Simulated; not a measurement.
# Au3Pr3In3, PBE +U: a self-consistent calculation at fixed positions

Program: an electronic-structure code (development build), plane waves with its own PAW datasets. The cell matches entry 1510195 of the Crystallography Open Database, at 0.988 times its volume per atom.

## Input

Lengths are in Å, energies in eV and positions fractional. Keys for the starting density, mixing and convergence are left out.

```yaml
crystal:
  lattice:
    - [7.66905535, 0.0, 0.0]
    - [-3.83452767, 6.64160113, 0.0]
    - [0.0, 0.0, 4.17814119]
  atoms:
    - { symbol: Au, position: [0.3333, 0.6667, 0.0] }
    - { symbol: Au, position: [0.6667, 0.3333, 0.0] }
    - { symbol: Au, position: [0.0, 0.0, 0.5] }
    - { symbol: Pr, position: [0.585, 0.0, 0.5], spin: 2.0 }
    - { symbol: Pr, position: [0.415, 0.415, 0.5], spin: 2.0 }
    - { symbol: Pr, position: [0.0, 0.585, 0.5], spin: 2.0 }
    - { symbol: In, position: [0.245, 0.0, 0.0] }
    - { symbol: In, position: [0.755, 0.755, 0.0] }
    - { symbol: In, position: [0.0, 0.245, 0.0] }
kpoints:
  mp_grid: { grid: [3, 3, 4], shift: [0.0, 0.0, 0.0] }
magnetization:
  spin_polarized: true
scf:
  occupations: { method: methfessel_paxton, width: 0.2415 }
hamiltonian:
  pseudopotentials: { kind: paw }
  xc: pbe
  hubbard: { projectors: atomic, sites: [{ species: Pr, l: f, u_eff: 2.45 }] }
basis:
  ecutwfc: 420
```

## Result

- Free energy: -77049.8117 eV per cell, -8561.0902 eV per atom (its zero depends on the PAW datasets)
- Energy extrapolated to zero smearing: -77049.8228 eV per cell
- Valence electrons: 135
- k-points at the start of the run: 12
- Spin: collinear
- Total spin moment of the cell: about 7.0 μB

Electrons near each atom are the smooth valence density's integral over a sphere (radii in Å: Au 1.40, Pr 1.40, In 1.40). The spheres may overlap, only waves up to 11 Å⁻¹ are summed, and the values aren't ionic charges. The spin moments are the program's own, from other spheres that don't overlap.

| Atom | Electrons | Spin moment, μB |
|---|---|---|
| Au 1 | 17.94 | 0.03 |
| Au 2 | 17.94 | 0.03 |
| Au 3 | 18.00 | 0.00 |
| Pr 4 | 10.40 | 2.09 |
| Pr 5 | 10.40 | 2.09 |
| Pr 6 | 10.40 | 2.09 |
| In 7 | 11.57 | 0.00 |
| In 8 | 11.57 | 0.00 |
| In 9 | 11.57 | 0.00 |

Long-wave Fourier components of the smooth valence density, as its integral over the cell times exp(-iG·r), in electrons:

| h k l | d, Å | Re | Im |
|---|---|---|---|
| 0 1 0 | 6.642 | 4.47 | 0.00 |
| 1 0 0 | 6.642 | 4.47 | 0.00 |
| 1 -1 0 | 6.642 | 4.45 | 0.00 |
| 0 0 1 | 4.178 | 19.2 | 0.00 |
| 1 1 0 | 3.834 | 24.2 | -3.51 |
| 1 -2 0 | 3.834 | 24.2 | -3.51 |
| 2 -1 0 | 3.834 | 24.2 | 3.51 |
| 0 1 1 | 3.537 | -12.6 | 0.00 |
| 0 1 -1 | 3.537 | -12.6 | 0.00 |
| 1 0 1 | 3.537 | -12.6 | 0.00 |
| 1 0 -1 | 3.537 | -12.6 | 0.00 |
| 1 -1 1 | 3.537 | -12.6 | 0.00 |
| 1 -1 -1 | 3.537 | -12.6 | 0.00 |
| 0 2 0 | 3.321 | 4.22 | 0.00 |

This state isn't known to be the ground state. An open f shell has many self-consistent states, and a run often ends in a higher one.
